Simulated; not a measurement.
# Cd2Se4O10, PBE: a self-consistent calculation at fixed positions

Program: an electronic-structure code (development build), plane waves with its own PAW datasets. The cell is a slab in vacuum. It was generated, and needn't be a real material.

## Input

Lengths are in Å, energies in eV and positions fractional. Keys for the starting density, mixing and convergence are left out.

```yaml
crystal:
  lattice:
    - [6.99237, 0.0, 0.0]
    - [-1.964018, 6.275011, 0.0]
    - [0.0, 0.0, 20.95717734]
  atoms:
    - { symbol: Cd, position: [0.685297, 0.501584, 0.43853867] }
    - { symbol: Cd, position: [0.698355, 0.864111, 0.56095456] }
    - { symbol: Se, position: [0.626067, 0.325853, 0.59292533] }
    - { symbol: Se, position: [0.235976, 0.940934, 0.52947244] }
    - { symbol: Se, position: [0.76094, 0.035548, 0.40707467] }
    - { symbol: Se, position: [0.148119, 0.422837, 0.46948458] }
    - { symbol: O, position: [0.773691, 0.208833, 0.56705085] }
    - { symbol: O, position: [0.354299, 0.794237, 0.55434622] }
    - { symbol: O, position: [0.612002, 0.165542, 0.43171962] }
    - { symbol: O, position: [0.027721, 0.576924, 0.44527616] }
    - { symbol: O, position: [0.670903, 0.529024, 0.54417694] }
    - { symbol: O, position: [0.042179, 0.895647, 0.57525425] }
    - { symbol: O, position: [0.720955, 0.84783, 0.45550511] }
    - { symbol: O, position: [0.340866, 0.469035, 0.42202387] }
    - { symbol: O, position: [0.37519, 0.19081, 0.56075669] }
    - { symbol: O, position: [0.012741, 0.179795, 0.43801378] }
kpoints:
  mp_grid: { grid: [3, 3, 1], shift: [0.5, 0.5, 0.0] }
magnetization:
  spin_polarized: false
scf:
  occupations: { method: fermi_dirac }
hamiltonian:
  pseudopotentials: { kind: paw }
  xc: pbe
basis:
  ecutwfc: 420
efield:
  axis: 3
  dipole_correction: true
```

## Result

- Free energy: -44045.0629 eV per cell, -2752.8164 eV per atom (its zero depends on the PAW datasets)
- Energy extrapolated to zero smearing: -44045.0629 eV per cell
- Valence electrons: 164
- k-points at the start of the run: 5
- Spin: not polarised

Electrons near each atom are the smooth valence density's integral over a sphere (radii in Å: Cd 1.40, Se 1.40, O 0.95). The spheres may overlap, only waves up to 11 Å⁻¹ are summed, and the values aren't ionic charges.

| Atom | Electrons |
|---|---|
| Cd 1 | 18.67 |
| Cd 2 | 18.66 |
| Se 3 | 17.24 |
| Se 4 | 17.63 |
| Se 5 | 17.30 |
| Se 6 | 17.45 |
| O 7 | 5.92 |
| O 8 | 5.95 |
| O 9 | 5.84 |
| O 10 | 5.88 |
| O 11 | 5.86 |
| O 12 | 5.82 |
| O 13 | 5.97 |
| O 14 | 5.79 |
| O 15 | 5.79 |
| O 16 | 5.82 |

Long-wave Fourier components of the smooth valence density, as its integral over the cell times exp(-iG·r), in electrons:

| h k l | d, Å | Re | Im |
|---|---|---|---|
| 0 0 1 | 20.957 | -149 | -0.37 |
| 0 0 2 | 10.479 | 110 | 0.56 |
| 0 0 3 | 6.986 | -57.1 | -0.48 |
| 1 0 0 | 6.673 | -13.0 | 35.5 |
| 1 0 1 | 6.359 | 13.5 | -37.3 |
| 1 0 -1 | 6.359 | 7.93 | -21.7 |
| 0 1 0 | 6.275 | 3.77 | -8.19 |
| 0 1 1 | 6.011 | -6.48 | 14.1 |
| 0 1 -1 | 6.011 | 1.01 | -2.64 |
| 1 0 2 | 5.629 | -9.64 | 27.2 |
| 1 0 -2 | 5.629 | 0.20 | -0.23 |
| 1 -1 0 | 5.457 | 2.23 | -0.36 |
| 0 1 2 | 5.383 | 7.86 | -16.7 |
| 0 1 -2 | 5.383 | -7.64 | 17.8 |

This state isn't known to be the ground state.
